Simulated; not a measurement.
# Rb3F6Tb, PBE: a self-consistent calculation at fixed positions

Program: an electronic-structure code (development build), plane waves with its own PAW datasets. The cell is disordered. It was generated, and needn't be a real material.

## Input

Lengths are in Å, energies in eV and positions fractional. Keys for the starting density, mixing and convergence are left out.

```yaml
crystal:
  lattice:
    - [5.92216, -0.087567, -0.103393]
    - [1.372799, 6.21144, -1.349078]
    - [0.279945, -0.478069, 6.818435]
  atoms:
    - { symbol: Rb, position: [0.175393, 0.930923, 0.608434] }
    - { symbol: Rb, position: [0.587335, 0.314534, 0.659561] }
    - { symbol: Rb, position: [0.75651, 0.619336, 0.300104] }
    - { symbol: F, position: [0.779932, 0.69826, 0.885472] }
    - { symbol: F, position: [0.345882, 0.404245, 0.249367] }
    - { symbol: F, position: [0.098303, 0.218337, 0.353933] }
    - { symbol: F, position: [0.744923, 0.216708, 0.018522] }
    - { symbol: F, position: [0.784729, 0.955478, 0.068286] }
    - { symbol: F, position: [0.112974, 0.431501, 0.583602] }
    - { symbol: Tb, position: [0.229812, 0.757421, 0.057589] }
kpoints:
  mp_grid: { grid: [3, 3, 3], shift: [0.5, 0.5, 0.0] }
magnetization:
  spin_polarized: false
scf:
  occupations: { method: fermi_dirac }
  lower_state_search: "off"
hamiltonian:
  pseudopotentials: { kind: paw }
  xc: pbe
basis:
  ecutwfc: 420
```

## Result

- Free energy: -24588.2842 eV per cell, -2458.8284 eV per atom (its zero depends on the PAW datasets)
- Energy extrapolated to zero smearing: -24587.7597 eV per cell
- Valence electrons: 88
- k-points at the start of the run: 14
- Spin: not polarised

Electrons near each atom are the smooth valence density's integral over a sphere (radii in Å: Rb 1.40, F 0.96, Tb 1.40). The spheres may overlap, only waves up to 11 Å⁻¹ are summed, and the values aren't ionic charges.

| Atom | Electrons |
|---|---|
| Rb 1 | 7.44 |
| Rb 2 | 7.45 |
| Rb 3 | 7.45 |
| F 4 | 6.61 |
| F 5 | 6.58 |
| F 6 | 6.59 |
| F 7 | 6.59 |
| F 8 | 6.58 |
| F 9 | 6.60 |
| Tb 10 | 16.72 |

Long-wave Fourier components of the smooth valence density, as its integral over the cell times exp(-iG·r), in electrons:

| h k l | d, Å | Re | Im |
|---|---|---|---|
| 0 0 1 | 6.574 | 11.7 | -10.1 |
| 0 1 0 | 6.124 | -5.81 | 5.54 |
| 1 0 0 | 5.784 | 8.88 | -5.41 |
| 0 1 -1 | 5.262 | 7.51 | 17.4 |
| 1 1 0 | 4.744 | 11.1 | 6.11 |
| 1 0 1 | 4.531 | -8.95 | 8.55 |
| 1 0 -1 | 4.176 | 2.61 | 10.9 |
| 1 1 -1 | 4.145 | 16.0 | 11.9 |
| 0 1 1 | 3.969 | 8.74 | 20.7 |
| 1 -1 0 | 3.816 | -0.54 | -1.70 |
| 1 -1 1 | 3.681 | -2.84 | -4.53 |
| 1 1 1 | 3.606 | 16.0 | 10.3 |
| 0 1 -2 | 3.300 | 8.97 | 14.1 |
| 0 0 2 | 3.287 | 9.99 | -13.7 |

This state isn't known to be the ground state.
